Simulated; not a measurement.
# Ca4Ti4O12, PBE +U: a self-consistent calculation at fixed positions

Program: an electronic-structure code (development build), plane waves with its own PAW datasets. The cell matches entry 1567489 of the Crystallography Open Database, at 1.016 times its volume per atom.

## Input

Lengths are in Å, energies in eV and positions fractional. Keys for the starting density, mixing and convergence are left out.

```yaml
crystal:
  lattice:
    - [-2.76416183, 2.76416183, 3.91257796]
    - [2.76416183, -2.76416183, 3.91257796]
    - [5.52832365, 5.52832365, -7.82515592]
  atoms:
    - { symbol: Ca, position: [0.75, 0.25, 0.25] }
    - { symbol: Ca, position: [0.75, 0.25, 0.75] }
    - { symbol: Ca, position: [0.25, 0.75, 0.25] }
    - { symbol: Ca, position: [0.25, 0.75, 0.75] }
    - { symbol: Ti, position: [0.0, 0.0, 0.0] }
    - { symbol: Ti, position: [0.0, 0.0, 0.5] }
    - { symbol: Ti, position: [0.5, 0.5, 0.0] }
    - { symbol: Ti, position: [0.5, 0.5, 0.5] }
    - { symbol: O, position: [0.25, 0.25, 0.0] }
    - { symbol: O, position: [0.25, 0.25, 0.5] }
    - { symbol: O, position: [0.75, 0.75, 0.0] }
    - { symbol: O, position: [0.75, 0.75, 0.5] }
    - { symbol: O, position: [0.7284, 0.2284, 0.4784] }
    - { symbol: O, position: [0.7284, 0.2284, 0.9784] }
    - { symbol: O, position: [0.2284, 0.2716, 0.25] }
    - { symbol: O, position: [0.2284, 0.2716, 0.75] }
    - { symbol: O, position: [0.2716, 0.7716, 0.0216] }
    - { symbol: O, position: [0.2716, 0.7716, 0.5216] }
    - { symbol: O, position: [0.7716, 0.7284, 0.25] }
    - { symbol: O, position: [0.7716, 0.7284, 0.75] }
kpoints:
  mp_grid: { grid: [4, 4, 3], shift: [0.5, 0.5, 0.0] }
magnetization:
  spin_polarized: true
scf:
  occupations: { method: fermi_dirac }
hamiltonian:
  pseudopotentials: { kind: paw }
  xc: pbe
  hubbard:
    projectors: all-electron-ortho-atomic
    sites: [{ species: Ti, l: d, u_eff: 4.25 }]
basis:
  ecutwfc: 420
```

## Result

- Free energy: -24092.7189 eV per cell, -1204.6359 eV per atom (its zero depends on the PAW datasets)
- Energy extrapolated to zero smearing: -24092.7189 eV per cell
- Valence electrons: 160
- k-points at the start of the run: 16
- Spin: collinear, with every site's spin moment under 0.01 μB

Electrons near each atom are the smooth valence density's integral over a sphere (radii in Å: Ca 1.40, Ti 1.40, O 0.95). The spheres may overlap, only waves up to 11 Å⁻¹ are summed, and the values aren't ionic charges.

| Atom | Electrons |
|---|---|
| Ca 1 | 8.34 |
| Ca 2 | 8.34 |
| Ca 3 | 8.34 |
| Ca 4 | 8.34 |
| Ti 5 | 11.88 |
| Ti 6 | 11.88 |
| Ti 7 | 11.88 |
| Ti 8 | 11.88 |
| O 9 | 5.74 |
| O 10 | 5.74 |
| O 11 | 5.74 |
| O 12 | 5.74 |
| O 13 | 5.74 |
| O 14 | 5.74 |
| O 15 | 5.74 |
| O 16 | 5.74 |
| O 17 | 5.74 |
| O 18 | 5.74 |
| O 19 | 5.74 |
| O 20 | 5.74 |

Long-wave Fourier components of the smooth valence density, as its integral over the cell times exp(-iG·r), in electrons:

| h k l | d, Å | Re | Im |
|---|---|---|---|
| 1 1 -2 | 3.913 | 27.5 | 0.00 |
| 1 -1 0 | 3.909 | 26.7 | 0.00 |
| 0 0 2 | 3.909 | 26.7 | 0.00 |
| 2 0 -2 | 2.765 | 29.5 | 0.00 |
| 0 2 -2 | 2.765 | 29.5 | 0.00 |
| 1 1 0 | 2.765 | 29.5 | 0.00 |
| 1 1 -4 | 2.765 | 29.5 | 0.00 |
| 1 -1 -2 | 2.764 | 31.4 | 0.00 |
| 1 -1 2 | 2.764 | 31.4 | 0.00 |
| 2 -1 -2 | 2.357 | -7.95 | 0.00 |
| 1 -2 0 | 2.357 | -7.95 | 0.00 |
| 1 -2 2 | 2.357 | 7.95 | 0.00 |
| 2 -1 0 | 2.357 | 7.95 | 0.00 |
| 0 1 2 | 2.357 | 7.95 | 0.00 |

This state isn't known to be the ground state.
